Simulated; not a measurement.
# In2F2S4, r2SCAN: a self-consistent calculation at fixed positions

Program: an electronic-structure code (development build), plane waves with its own PAW datasets. The cell is a known structure type with other elements put in, at an estimated volume, with no exact symmetry. It was generated, and needn't be a real material.

## Input

Lengths are in Å, energies in eV and positions fractional. Keys for the starting density, mixing and convergence are left out.

```yaml
crystal:
  lattice:
    - [-0.08174573, 5.62988997, -0.03627865]
    - [5.65055318, -0.08174573, -0.03669963]
    - [2.81956677, 2.80883172, -5.40640853]
  atoms:
    - { symbol: In, position: [0.482859, 0.50246, 0.043215] }
    - { symbol: In, position: [0.243951, 0.78513, 0.513516] }
    - { symbol: F, position: [0.008192, 0.969783, 0.983848] }
    - { symbol: F, position: [0.772974, 0.277462, 0.507736] }
    - { symbol: S, position: [0.380504, 0.386281, 0.696506] }
    - { symbol: S, position: [0.628657, 0.067725, 0.299107] }
    - { symbol: S, position: [0.940716, 0.920921, 0.696387] }
    - { symbol: S, position: [0.173172, 0.639014, 0.233878] }
kpoints:
  mp_grid: { grid: [4, 4, 4], shift: [0.0, 0.5, 0.0] }
magnetization:
  spin_polarized: false
scf:
  occupations: { method: gaussian, width: 0.0604 }
  lower_state_search: "off"
hamiltonian:
  pseudopotentials: { kind: paw }
  xc: r2scan
basis:
  ecutwfc: 500
```

## Result

- Free energy: -16457.6198 eV per cell, -2057.2025 eV per atom (its zero depends on the PAW datasets)
- Energy extrapolated to zero smearing: -16457.6111 eV per cell
- Valence electrons: 64
- k-points at the start of the run: 32
- Spin: not polarised

Electrons near each atom are the smooth valence density's integral over a sphere (radii in Å: In 1.40, F 0.96, S 1.32). The spheres may overlap, only waves up to 11 Å⁻¹ are summed, and the values aren't ionic charges.

| Atom | Electrons |
|---|---|
| In 1 | 11.58 |
| In 2 | 12.27 |
| F 3 | 6.56 |
| F 4 | 6.56 |
| S 5 | 5.03 |
| S 6 | 5.30 |
| S 7 | 5.41 |
| S 8 | 5.46 |

Long-wave Fourier components of the smooth valence density, as its integral over the cell times exp(-iG·r), in electrons:

| h k l | d, Å | Re | Im |
|---|---|---|---|
| 0 0 1 | 5.369 | -4.38 | -1.32 |
| 0 1 1 | 5.027 | -4.57 | 1.93 |
| 1 0 1 | 5.012 | -3.07 | 6.75 |
| 0 1 0 | 4.972 | -0.95 | 5.81 |
| 1 0 0 | 4.958 | -2.54 | -7.41 |
| 1 -1 0 | 4.046 | 0.19 | -0.92 |
| 1 1 1 | 3.930 | 0.70 | 3.93 |
| 1 -1 -1 | 3.231 | 22.4 | -6.78 |
| 1 -1 1 | 3.231 | 27.5 | 10.0 |
| 1 1 2 | 3.200 | 25.1 | -17.5 |
| 1 1 0 | 3.144 | 28.4 | 8.45 |
| 0 1 2 | 3.042 | 0.47 | 8.67 |
| 1 0 2 | 3.038 | -3.36 | 1.38 |
| 0 1 -1 | 3.005 | -4.55 | -2.57 |

This state isn't known to be the ground state.
